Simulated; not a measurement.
# AuMoS2, LDA: a self-consistent calculation at fixed positions

Program: an electronic-structure code (development build), plane waves with its own PAW datasets. The cell is a known structure type with other elements put in, at an estimated volume. It was generated, and needn't be a real material.

## Input

Lengths are in Å, energies in eV and positions fractional. Keys for the starting density, mixing and convergence are left out.

```yaml
crystal:
  lattice:
    - [1.75184, 3.034275, 0.0]
    - [-1.75184, 3.034275, 0.0]
    - [-1.75184, 1.011422, 7.198253]
  atoms:
    - { symbol: Au, position: [0.8327, 0.3346, 0.4982] }
    - { symbol: Mo, position: [0.3333, 0.3334, 0.9999] }
    - { symbol: S, position: [0.9403, 0.1194, 0.821] }
    - { symbol: S, position: [0.7253, 0.5494, 0.176] }
kpoints:
  mp_grid: { grid: [6, 6, 3], shift: [0.0, 0.5, 0.5] }
magnetization:
  spin_polarized: false
scf:
  occupations: { method: fermi_dirac, width: 0.0594 }
  lower_state_search: "off"
hamiltonian:
  pseudopotentials: { kind: paw }
  xc: lda
basis:
  ecutwfc: 420
```

## Result

- Free energy: -19447.9726 eV per cell, -4861.9931 eV per atom (its zero depends on the PAW datasets)
- Energy extrapolated to zero smearing: -19447.9530 eV per cell
- Valence electrons: 45
- k-points at the start of the run: 33
- Spin: not polarised

Electrons near each atom are the smooth valence density's integral over a sphere (radii in Å: Au 1.40, Mo 1.40, S 1.32). The spheres may overlap, only waves up to 11 Å⁻¹ are summed, and the values aren't ionic charges.

| Atom | Electrons |
|---|---|
| Au 1 | 17.85 |
| Mo 2 | 12.92 |
| S 3 | 5.66 |
| S 4 | 5.69 |

Long-wave Fourier components of the smooth valence density, as its integral over the cell times exp(-iG·r), in electrons:

| h k l | d, Å | Re | Im |
|---|---|---|---|
| 0 0 1 | 7.198 | -0.41 | -0.14 |
| 0 0 2 | 3.599 | 18.4 | 0.24 |
| 0 1 1 | 3.005 | 3.94 | 6.92 |
| 1 1 0 | 3.005 | 3.93 | -6.92 |
| 1 0 0 | 3.005 | 3.93 | 6.92 |
| 0 1 0 | 2.921 | -10.1 | -17.2 |
| 1 1 1 | 2.921 | -10.0 | 17.2 |
| 1 0 -1 | 2.921 | -10.0 | -17.2 |
| 1 1 -1 | 2.645 | -6.55 | 11.6 |
| 1 0 1 | 2.645 | -6.55 | -11.6 |
| 0 1 2 | 2.645 | -6.55 | -11.6 |
| 0 1 -1 | 2.483 | 0.18 | 0.05 |
| 1 1 2 | 2.483 | 0.17 | -0.06 |
| 1 0 -2 | 2.483 | 0.17 | 0.06 |

This state isn't known to be the ground state.
